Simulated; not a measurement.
# Pd3Pr, PBE +U: a self-consistent calculation at fixed positions

Program: an electronic-structure code (development build), plane waves with its own PAW datasets. The cell matches entry 1540759 of the Crystallography Open Database, at 1.039 times its volume per atom.

## Input

Lengths are in Å, energies in eV and positions fractional. Keys for the starting density, mixing and convergence are left out.

```yaml
crystal:
  lattice:
    - [4.19872879, 0.0, 0.0]
    - [0.0, 4.19872879, 0.0]
    - [0.0, 0.0, 4.19872879]
  atoms:
    - { symbol: Pd, position: [0.0, 0.5, 0.5], spin: 1.0 }
    - { symbol: Pd, position: [0.5, 0.0, 0.5], spin: 1.0 }
    - { symbol: Pd, position: [0.5, 0.5, 0.0], spin: 1.0 }
    - { symbol: Pr, position: [0.0, 0.0, 0.0], spin: 2.0 }
kpoints:
  mp_grid: { grid: [4, 4, 4], shift: [0.5, 0.5, 0.5] }
magnetization:
  spin_polarized: true
scf:
  occupations: { method: fermi_dirac }
hamiltonian:
  pseudopotentials: { kind: paw }
  xc: pbe
  hubbard:
    projectors: all-electron-ortho-atomic
    sites:
      - { species: Pd, l: d, u_eff: 3.15 }
      - { species: Pr, l: f, u_eff: 2.82 }
basis:
  ecutwfc: 420
```

## Result

- Free energy: -27853.1534 eV per cell, -6963.2883 eV per atom (its zero depends on the PAW datasets)
- Energy extrapolated to zero smearing: -27853.1093 eV per cell
- Valence electrons: 67
- k-points at the start of the run: 32 (the crystal's symmetry wasn't imposed)
- Spin: collinear
- Total spin moment of the cell: about 2.1 μB

Electrons near each atom are the smooth valence density's integral over a sphere (radii in Å: Pd 1.40, Pr 1.40). The spheres may overlap, only waves up to 11 Å⁻¹ are summed, and the values aren't ionic charges. The spin moments are the program's own, from other spheres that don't overlap.

| Atom | Electrons | Spin moment, μB |
|---|---|---|
| Pd 1 | 17.33 | 0.00 |
| Pd 2 | 17.33 | 0.00 |
| Pd 3 | 17.33 | 0.00 |
| Pr 4 | 10.49 | 2.00 |

Long-wave Fourier components of the smooth valence density, as its integral over the cell times exp(-iG·r), in electrons:

| h k l | d, Å | Re | Im |
|---|---|---|---|
| 0 0 1 | 4.199 | -6.29 | 0.00 |
| 0 1 0 | 4.199 | -6.29 | 0.00 |
| 1 0 0 | 4.199 | -6.28 | 0.00 |
| 0 1 1 | 2.969 | -6.09 | 0.00 |
| 0 1 -1 | 2.969 | -6.09 | 0.00 |
| 1 0 1 | 2.969 | -6.09 | 0.00 |
| 1 0 -1 | 2.969 | -6.09 | 0.00 |
| 1 1 0 | 2.969 | -6.09 | 0.00 |
| 1 -1 0 | 2.969 | -6.09 | 0.00 |
| 1 1 1 | 2.424 | 32.5 | 0.00 |
| 1 1 -1 | 2.424 | 32.5 | 0.00 |
| 1 -1 1 | 2.424 | 32.5 | 0.00 |
| 1 -1 -1 | 2.424 | 32.5 | 0.00 |
| 0 0 2 | 2.099 | 26.7 | 0.00 |

This state isn't known to be the ground state. An open f shell has many self-consistent states, and a run often ends in a higher one.
